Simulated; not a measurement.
# CuH2Cr, PBE with spin-orbit coupling: a self-consistent calculation at fixed positions

Program: an electronic-structure code (development build), plane waves with its own PAW datasets. The cell is a known structure type with other elements put in, then strained and with its atoms displaced. It was generated, and needn't be a real material.

## Input

Lengths are in Å, energies in eV and positions fractional. Keys for the starting density, mixing and convergence are left out.

```yaml
crystal:
  lattice:
    - [2.939569, 0.087624, 0.05577]
    - [-1.3939, 2.54821, -0.06404]
    - [0.056321, -1.808043, 5.753387]
  atoms:
    - { symbol: Cu, position: [0.009007, 0.006886, 0.007751], spin: 1, spin_axis: [-0.73714, 0.40071, 0.54411] }
    - { symbol: H, position: [0.13641, 0.269375, 0.334275] }
    - { symbol: H, position: [0.888084, 0.790274, 0.681278] }
    - { symbol: Cr, position: [0.511104, 0.035027, 0.505754], spin: 3, spin_axis: [-0.73714, 0.40071, 0.54411] }
kpoints:
  mp_grid: { grid: [7, 7, 3], shift: [0.0, 0.0, 0.0] }
magnetization:
  noncollinear: true
  spin_orbit: true
scf:
  occupations: { method: fermi_dirac, width: 0.1055 }
hamiltonian:
  pseudopotentials: { kind: paw_fr }
  xc: pbe
basis:
  ecutwfc: 420
```

## Result

- Free energy: -10033.6191 eV per cell, -2508.4048 eV per atom (its zero depends on the PAW datasets)
- Energy extrapolated to zero smearing: -10033.5836 eV per cell
- Valence electrons: 35
- k-points at the start of the run: 147
- Spin: spinor wavefunctions
- Total spin moment of the cell: about (-3.0, 0.8, -0.1) μB

Electrons near each atom are the smooth valence density's integral over a sphere (radii in Å: Cu 1.40, H 0.66, Cr 1.40). The spheres may overlap, only waves up to 11 Å⁻¹ are summed, and the values aren't ionic charges. The spin moments are the program's own, under a smooth weight round each atom that overlaps its neighbours', so an atom can show some of a neighbour's spin and they needn't add up to the total.

| Atom | Electrons | Spin moment (x, y, z), μB |
|---|---|---|
| Cu 1 | 18.16 | 0.01, 0.00, 0.00 |
| H 2 | 0.66 | -0.41, 0.11, -0.01 |
| H 3 | 0.66 | -0.40, 0.11, -0.01 |
| Cr 4 | 13.11 | -2.65, 0.71, -0.09 |

Long-wave Fourier components of the smooth valence density, as its integral over the cell times exp(-iG·r), in electrons:

| h k l | d, Å | Re | Im |
|---|---|---|---|
| 0 0 1 | 5.724 | 4.36 | -0.37 |
| 0 0 2 | 2.862 | 22.5 | -1.97 |
| 1 0 0 | 2.598 | 5.93 | -0.24 |
| 0 1 -1 | 2.570 | 6.23 | 1.46 |
| 1 0 -1 | 2.493 | 21.7 | -0.39 |
| 0 1 0 | 2.458 | 21.0 | -2.33 |
| 1 -1 0 | 2.447 | 5.97 | -1.28 |
| 1 -1 1 | 2.422 | 21.1 | 0.12 |
| 1 0 1 | 2.257 | 18.9 | -1.98 |
| 0 1 -2 | 2.246 | 18.9 | -0.36 |
| 1 -1 -1 | 2.111 | 17.9 | 1.59 |
| 1 0 -2 | 2.064 | 3.88 | 0.44 |
| 1 -1 2 | 2.062 | 3.87 | -1.83 |
| 0 1 1 | 2.038 | 4.17 | 0.84 |

This state isn't known to be the ground state.
